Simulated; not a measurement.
# Ni2Cr4O8, a composed functional: a self-consistent calculation at fixed positions

Program: an electronic-structure code (development build), plane waves with its own PAW datasets. The cell is a known structure type with other elements put in, at an estimated volume. It was generated, and needn't be a real material.

## Input

Lengths are in Å, energies in eV and positions fractional. Keys for the starting density, mixing and convergence are left out.

```yaml
crystal:
  lattice:
    - [0.0, 4.16193831, 4.16193831]
    - [4.16193831, 0.0, 4.16193831]
    - [4.16193831, 4.16193831, 0.0]
  atoms:
    - { symbol: Ni, position: [0.125, 0.125, 0.125] }
    - { symbol: Ni, position: [0.875, 0.875, 0.875] }
    - { symbol: Cr, position: [0.5, 0.5, 0.5] }
    - { symbol: Cr, position: [0.0, 0.5, 0.5] }
    - { symbol: Cr, position: [0.5, 0.5, 0.0] }
    - { symbol: Cr, position: [0.5, 0.0, 0.5] }
    - { symbol: O, position: [0.2648, 0.2648, 0.2648] }
    - { symbol: O, position: [0.2944, 0.7352, 0.7352] }
    - { symbol: O, position: [0.2648, 0.2648, 0.7056] }
    - { symbol: O, position: [0.7352, 0.2944, 0.7352] }
    - { symbol: O, position: [0.7056, 0.2648, 0.2648] }
    - { symbol: O, position: [0.7352, 0.7352, 0.7352] }
    - { symbol: O, position: [0.2648, 0.7056, 0.2648] }
    - { symbol: O, position: [0.7352, 0.7352, 0.2944] }
kpoints:
  mp_grid: { grid: [4, 4, 4], shift: [0.0, 0.0, 0.0] }
magnetization:
  spin_polarized: false
scf:
  occupations: { method: cold, width: 0.0158 }
  lower_state_search: "off"
hamiltonian:
  pseudopotentials: { kind: paw }
  xc: { exchange: rpw86, correlation: lyp }
basis:
  ecutwfc: 420
```

## Result

- Free energy: -29933.1698 eV per cell, -2138.0836 eV per atom (its zero depends on the PAW datasets)
- Energy extrapolated to zero smearing: -29933.1696 eV per cell
- Valence electrons: 140
- k-points at the start of the run: 8
- Spin: not polarised

Electrons near each atom are the smooth valence density's integral over a sphere (radii in Å: Ni 1.38, Cr 1.40, O 0.95). The spheres may overlap, only waves up to 11 Å⁻¹ are summed, and the values aren't ionic charges.

| Atom | Electrons |
|---|---|
| Ni 1 | 17.61 |
| Ni 2 | 17.61 |
| Cr 3 | 14.27 |
| Cr 4 | 14.27 |
| Cr 5 | 14.27 |
| Cr 6 | 14.27 |
| O 7 | 5.76 |
| O 8 | 5.76 |
| O 9 | 5.76 |
| O 10 | 5.76 |
| O 11 | 5.76 |
| O 12 | 5.76 |
| O 13 | 5.76 |
| O 14 | 5.76 |

Long-wave Fourier components of the smooth valence density, as its integral over the cell times exp(-iG·r), in electrons:

| h k l | d, Å | Re | Im |
|---|---|---|---|
| 0 0 1 | 4.806 | -6.68 | 0.00 |
| 0 1 0 | 4.806 | -6.68 | 0.00 |
| 1 0 0 | 4.806 | -6.68 | 0.00 |
| 1 1 1 | 4.806 | 6.68 | 0.00 |
| 0 1 -1 | 2.943 | 28.0 | 0.00 |
| 1 0 -1 | 2.943 | 28.0 | 0.00 |
| 1 1 2 | 2.943 | -28.0 | 0.00 |
| 1 2 1 | 2.943 | -28.0 | 0.00 |
| 1 -1 0 | 2.943 | 28.0 | 0.00 |
| 2 1 1 | 2.943 | -28.0 | 0.00 |
| 0 1 2 | 2.510 | -32.4 | 0.00 |
| 0 2 1 | 2.510 | -32.4 | 0.00 |
| 1 0 2 | 2.510 | -32.4 | 0.00 |
| 1 1 -1 | 2.510 | 32.4 | 0.00 |

This state isn't known to be the ground state.
